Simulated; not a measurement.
# LaO3Mn, r2SCAN: a self-consistent calculation at fixed positions

Program: an electronic-structure code (development build), plane waves with its own PAW datasets. The cell is disordered. It was generated, and needn't be a real material.

## Input

Lengths are in Å, energies in eV and positions fractional. Keys for the starting density, mixing and convergence are left out.

```yaml
crystal:
  lattice:
    - [4.125101, 0.232014, 1.113527]
    - [0.088926, 4.000717, 0.886796]
    - [0.056522, 0.352813, 3.704758]
  atoms:
    - { symbol: La, position: [0.566319, 0.293707, 0.840037] }
    - { symbol: O, position: [0.723538, 0.921085, 0.416355] }
    - { symbol: O, position: [0.340096, 0.977719, 0.512767] }
    - { symbol: O, position: [0.084581, 0.013138, 0.895391] }
    - { symbol: Mn, position: [0.141675, 0.633274, 0.363549] }
kpoints:
  mp_grid: { grid: [5, 5, 5], shift: [0.0, 0.0, 0.5] }
magnetization:
  spin_polarized: false
scf:
  occupations: { method: fermi_dirac }
  lower_state_search: "off"
hamiltonian:
  pseudopotentials: { kind: paw }
  xc: r2scan
basis:
  ecutwfc: 500
```

## Result

- Free energy: -11867.1320 eV per cell, -2373.4264 eV per atom (its zero depends on the PAW datasets)
- Energy extrapolated to zero smearing: -11867.0660 eV per cell
- Valence electrons: 44
- k-points at the start of the run: 63
- Spin: not polarised

Electrons near each atom are the smooth valence density's integral over a sphere (radii in Å: La 1.40, O 0.95, Mn 1.40). The spheres may overlap, only waves up to 11 Å⁻¹ are summed, and the values aren't ionic charges.

| Atom | Electrons |
|---|---|
| La 1 | 8.49 |
| O 2 | 5.74 |
| O 3 | 5.76 |
| O 4 | 5.70 |
| Mn 5 | 14.84 |

Long-wave Fourier components of the smooth valence density, as the integral over the cell of the density times exp(-iG·r), in electrons:

| h k l | d, Å | Re | Im |
|---|---|---|---|
| 1 0 0 | 4.105 | 2.83 | -8.69 |
| 0 1 0 | 3.895 | 4.74 | 5.94 |
| 0 0 1 | 3.425 | -9.64 | -3.46 |
| 0 1 1 | 3.038 | 10.4 | -4.61 |
| 1 0 1 | 3.035 | -4.21 | -1.40 |
| 1 1 0 | 2.896 | 3.27 | 10.2 |
| 1 1 1 | 2.821 | 15.5 | -2.05 |
| 1 -1 0 | 2.759 | -7.87 | -3.80 |
| 1 0 -1 | 2.353 | 3.11 | 7.22 |
| 0 1 -1 | 2.271 | -7.42 | -12.1 |
| 1 -1 -1 | 2.183 | 4.25 | -9.72 |
| 1 -1 1 | 2.116 | 12.9 | 4.50 |
| 2 0 0 | 2.052 | -3.47 | -9.45 |
| 2 0 1 | 1.997 | 2.52 | 4.69 |

This state isn't known to be the ground state. Spin polarisation was switched off, and a magnetic state may lie much lower.
